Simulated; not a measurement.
# O2, r2SCAN: a self-consistent calculation at fixed positions

Program: an electronic-structure code (development build), plane waves with its own PAW datasets. The system is an isolated atom, molecule or cluster in a periodic box.

## Input

Lengths are in Å, energies in eV and positions fractional. Keys for the starting density, mixing and convergence are left out.

```yaml
crystal:
  lattice:
    - [10.283993, 0.0, 0.0]
    - [0.0, 12.547508, 0.0]
    - [0.0, 0.0, 11.322211]
  atoms:
    - { symbol: O, position: [0.0213, 0.073624, 0.119175] }
    - { symbol: O, position: [0.925133, 0.130113, 0.109698] }
kpoints:
  mp_grid: { grid: [1, 1, 1], shift: [0.0, 0.0, 0.0] }
magnetization:
  spin_polarized: false
scf:
  occupations: { method: fermi_dirac, width: 0.0123 }
  lower_state_search: "off"
hamiltonian:
  pseudopotentials: { kind: paw }
  xc: r2scan
basis:
  ecutwfc: 500
```

## Result

- Free energy: -1130.2997 eV per cell, -565.1498 eV per atom (its zero depends on the PAW datasets)
- Energy extrapolated to zero smearing: -1130.2826 eV per cell
- Valence electrons: 12
- k-points at the start of the run: 1
- Spin: not polarised

Electrons near each atom are the smooth valence density's integral over a sphere (radii in Å: O 0.95). The spheres may overlap, only waves up to 11 Å⁻¹ are summed, and the values aren't ionic charges.

| Atom | Electrons |
|---|---|
| O 1 | 5.86 |
| O 2 | 5.86 |

Long-wave Fourier components of the smooth valence density, as its integral over the cell times exp(-iG·r), in electrons:

| h k l | d, Å | Re | Im |
|---|---|---|---|
| 0 1 0 | 12.547 | 9.27 | -6.90 |
| 0 0 1 | 11.322 | 8.79 | -7.69 |
| 1 0 0 | 10.284 | 10.9 | 1.86 |
| 0 1 1 | 8.406 | 2.38 | -11.1 |
| 0 1 -1 | 8.406 | 11.2 | 0.88 |
| 1 1 0 | 7.954 | 10.1 | -5.13 |
| 1 -1 0 | 7.954 | 6.95 | 7.28 |
| 1 0 1 | 7.612 | 9.11 | -5.59 |
| 1 0 -1 | 7.612 | 6.88 | 8.45 |
| 1 1 1 | 6.508 | 4.06 | -10.2 |
| 1 1 -1 | 6.508 | 10.7 | 2.70 |
| 1 -1 1 | 6.508 | 9.61 | 0.86 |
| 1 -1 -1 | 6.508 | 0.43 | 9.95 |
| 0 2 0 | 6.274 | 2.96 | -9.89 |

This state isn't known to be the ground state.
